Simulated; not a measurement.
# YGe2Ag2, a composed functional with spin-orbit coupling: a self-consistent calculation at fixed positions

Program: an electronic-structure code (development build), plane waves with its own PAW datasets. The cell is a known structure type with other elements put in, at an estimated volume. It was generated, and needn't be a real material.

## Input

Lengths are in Å, energies in eV and positions fractional. Keys for the starting density, mixing and convergence are left out.

```yaml
crystal:
  lattice:
    - [4.378111, 0.0, 0.0]
    - [-2.189056, 3.791559, 0.0]
    - [0.0, 0.0, 6.974784]
  atoms:
    - { symbol: "Y", position: [0.0, 0.0, 0.0] }
    - { symbol: Ge, position: [0.3333, 0.6667, 0.2573] }
    - { symbol: Ge, position: [0.6667, 0.3333, 0.7427] }
    - { symbol: Ag, position: [0.3333, 0.6667, 0.642] }
    - { symbol: Ag, position: [0.6667, 0.3333, 0.358] }
kpoints:
  mp_grid: { grid: [3, 3, 2], shift: [0, 0, 0] }
magnetization:
  noncollinear: true
  spin_orbit: true
scf:
  occupations: { method: fermi_dirac }
hamiltonian:
  pseudopotentials: { kind: paw_fr }
  xc:
    exchange: pbe
    correlation: pbe
    exx: { coeff: 0.448, omega: 0.131 }
basis:
  ecutwfc: 420
```

## Result

The hybrid ran on the mesh above. Its free energy and density were then corrected to a 5×5×3 mesh, by adding the change that a PBE run showed between the two meshes.

- Free energy: -27627.8120 eV per cell, -5525.5624 eV per atom (its zero depends on the PAW datasets)
- Valence electrons: 77
- k-points at the start of the run: 8
- Spin: spinor wavefunctions, with every site's spin moment under 0.01 μB

Electrons near each atom are the smooth valence density's integral over a sphere (radii in Å: Y 1.40, Ge 1.40, Ag 1.40). The spheres may overlap, only waves up to 11 Å⁻¹ are summed, and the values aren't ionic charges.

| Atom | Electrons |
|---|---|
| Y 1 | 8.67 |
| Ge 2 | 12.93 |
| Ge 3 | 12.93 |
| Ag 4 | 18.12 |
| Ag 5 | 18.12 |

Long-wave Fourier components of the smooth valence density, as its integral over the cell times exp(-iG·r), in electrons:

| h k l | d, Å | Re | Im |
|---|---|---|---|
| 0 0 1 | 6.975 | -14.0 | 0.00 |
| 1 0 0 | 3.792 | -18.9 | 0.00 |
| 0 1 0 | 3.792 | -18.9 | 0.00 |
| 1 -1 0 | 3.792 | -19.0 | 0.00 |
| 0 0 2 | 3.487 | -20.7 | 0.00 |
| 1 0 1 | 3.331 | 15.2 | 0.00 |
| 1 0 -1 | 3.331 | 14.0 | 0.00 |
| 0 1 1 | 3.331 | 14.0 | 0.00 |
| 0 1 -1 | 3.331 | 15.2 | 0.00 |
| 1 -1 1 | 3.331 | 14.0 | 0.00 |
| 1 -1 -1 | 3.331 | 15.2 | 0.00 |
| 1 0 2 | 2.567 | -2.12 | 0.00 |
| 1 0 -2 | 2.567 | 32.8 | 0.00 |
| 0 1 2 | 2.567 | 32.8 | 0.00 |

This state isn't known to be the ground state.
